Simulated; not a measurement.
# Si4Be4, r2SCAN: a self-consistent calculation at fixed positions

Program: an electronic-structure code (development build), plane waves with its own PAW datasets. The cell is a known structure type with other elements put in, then strained and with its atoms displaced. It was generated, and needn't be a real material.

## Input

Lengths are in Å, energies in eV and positions fractional. Keys for the starting density, mixing and convergence are left out.

```yaml
crystal:
  lattice:
    - [5.337552, 0.066079, 0.15051]
    - [0.062293, 5.025576, 0.040192]
    - [0.091257, 0.025851, 3.225996]
  atoms:
    - { symbol: Si, position: [0.526684, 0.196946, 0.231957] }
    - { symbol: Si, position: [0.457756, 0.813114, 0.786329] }
    - { symbol: Si, position: [0.090001, 0.280081, 0.742613] }
    - { symbol: Si, position: [0.912094, 0.691746, 0.123731] }
    - { symbol: Be, position: [0.246815, 0.947629, 0.2473] }
    - { symbol: Be, position: [0.829419, 0.980312, 0.670808] }
    - { symbol: Be, position: [0.711993, 0.504517, 0.661004] }
    - { symbol: Be, position: [0.294654, 0.465982, 0.236155] }
kpoints:
  mp_grid: { grid: [4, 4, 6], shift: [0.0, 0.0, 0.0] }
magnetization:
  spin_polarized: false
scf:
  occupations: { method: fermi_dirac }
  lower_state_search: "off"
hamiltonian:
  pseudopotentials: { kind: paw }
  xc: r2scan
basis:
  ecutwfc: 500
```

## Result

- Free energy: -2922.8483 eV per cell, -365.3560 eV per atom (its zero depends on the PAW datasets)
- Energy extrapolated to zero smearing: -2922.8145 eV per cell
- Valence electrons: 24
- k-points at the start of the run: 52
- Spin: not polarised

Electrons near each atom are the smooth valence density's integral over a sphere (radii in Å: Si 1.40, Be 1.31). The spheres may overlap, only waves up to 11 Å⁻¹ are summed, and the values aren't ionic charges.

| Atom | Electrons |
|---|---|
| Si 1 | 3.91 |
| Si 2 | 3.93 |
| Si 3 | 3.68 |
| Si 4 | 3.76 |
| Be 5 | 2.85 |
| Be 6 | 2.54 |
| Be 7 | 2.55 |
| Be 8 | 2.78 |

Long-wave Fourier components of the smooth valence density, as its integral over the cell times exp(-iG·r), in electrons:

| h k l | d, Å | Re | Im |
|---|---|---|---|
| 1 0 0 | 5.330 | -0.72 | -0.47 |
| 0 1 0 | 5.024 | 0.37 | 0.19 |
| 1 1 0 | 3.701 | -2.22 | -0.23 |
| 1 -1 0 | 3.613 | 0.06 | -0.45 |
| 0 0 1 | 3.222 | 0.64 | 0.10 |
| 1 0 1 | 2.829 | -0.66 | 0.35 |
| 0 1 1 | 2.731 | -0.31 | 0.77 |
| 0 1 -1 | 2.694 | 0.20 | 0.45 |
| 1 0 -1 | 2.691 | 0.80 | -0.75 |
| 2 0 0 | 2.665 | 0.49 | 0.73 |
| 0 2 0 | 2.512 | -0.38 | 0.43 |
| 1 1 1 | 2.493 | 1.32 | 0.26 |
| 1 -1 1 | 2.438 | -1.79 | -0.03 |
| 2 1 0 | 2.378 | -0.64 | 0.12 |

This state isn't known to be the ground state.
